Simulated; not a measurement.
# Ba2Ni2F8, a composed functional: a self-consistent calculation at fixed positions

Program: an electronic-structure code (development build), plane waves with its own PAW datasets. The cell matches entry 4103705 of the Crystallography Open Database, at 1.024 times its volume per atom.

## Input

Lengths are in Å, energies in eV and positions fractional. Keys for the starting density, mixing and convergence are left out.

```yaml
crystal:
  lattice:
    - [2.09634572, 7.30452313, 0.0]
    - [2.09634572, -7.30452313, 0.0]
    - [0.0, 0.0, -5.85470735]
  atoms:
    - { symbol: Ba, position: [0.14581, 0.85419, 0.24417] }
    - { symbol: Ba, position: [0.85419, 0.14581, 0.74417] }
    - { symbol: Ni, position: [0.41216, 0.58784, 0.2805] }
    - { symbol: Ni, position: [0.58784, 0.41216, 0.7805] }
    - { symbol: F, position: [0.302, 0.698, 0.4826] }
    - { symbol: F, position: [0.698, 0.302, 0.9826] }
    - { symbol: F, position: [0.3329, 0.6671, 0.0107] }
    - { symbol: F, position: [0.6671, 0.3329, 0.5107] }
    - { symbol: F, position: [0.5243, 0.4757, 0.0939] }
    - { symbol: F, position: [0.4757, 0.5243, 0.5939] }
    - { symbol: F, position: [0.9202, 0.0798, 0.2853] }
    - { symbol: F, position: [0.0798, 0.9202, 0.7853] }
kpoints:
  mp_grid: { grid: [5, 5, 3], shift: [0.0, 0.0, 0.5] }
magnetization:
  spin_polarized: false
scf:
  occupations: { method: fermi_dirac }
  lower_state_search: "off"
hamiltonian:
  pseudopotentials: { kind: paw }
  xc: { exchange: { b88: 0.18, rpbe: 0.82 }, correlation: pbe }
basis:
  ecutwfc: 420
```

## Result

- Free energy: -30106.5314 eV per cell, -2508.8776 eV per atom (its zero depends on the PAW datasets)
- Energy extrapolated to zero smearing: -30106.4190 eV per cell
- Valence electrons: 112
- k-points at the start of the run: 18
- Spin: not polarised

Electrons near each atom are the smooth valence density's integral over a sphere (radii in Å: Ba 1.40, Ni 1.38, F 0.96). The spheres may overlap, only waves up to 11 Å⁻¹ are summed, and the values aren't ionic charges.

| Atom | Electrons |
|---|---|
| Ba 1 | 7.33 |
| Ba 2 | 7.33 |
| Ni 3 | 17.65 |
| Ni 4 | 17.65 |
| F 5 | 6.72 |
| F 6 | 6.72 |
| F 7 | 6.73 |
| F 8 | 6.73 |
| F 9 | 6.71 |
| F 10 | 6.71 |
| F 11 | 6.69 |
| F 12 | 6.69 |

Long-wave Fourier components of the smooth valence density, as its integral over the cell times exp(-iG·r), in electrons:

| h k l | d, Å | Re | Im |
|---|---|---|---|
| 1 -1 0 | 7.304 | 13.6 | 0.00 |
| 1 -1 1 | 4.568 | 25.7 | -7.98 |
| 1 -1 -1 | 4.568 | -25.7 | -7.98 |
| 0 1 0 | 4.030 | -30.7 | 0.00 |
| 1 0 0 | 4.030 | -30.7 | 0.00 |
| 2 -2 0 | 3.652 | -23.5 | 0.00 |
| 0 1 1 | 3.320 | 16.4 | -3.67 |
| 0 1 -1 | 3.320 | -16.4 | -3.67 |
| 1 0 1 | 3.320 | -16.4 | 3.67 |
| 1 0 -1 | 3.320 | 16.4 | 3.67 |
| 1 -2 0 | 3.177 | 6.72 | 0.00 |
| 2 -1 0 | 3.177 | 6.72 | 0.00 |
| 2 -2 1 | 3.099 | 29.8 | -10.7 |
| 2 -2 -1 | 3.099 | -29.8 | -10.7 |

This state isn't known to be the ground state.
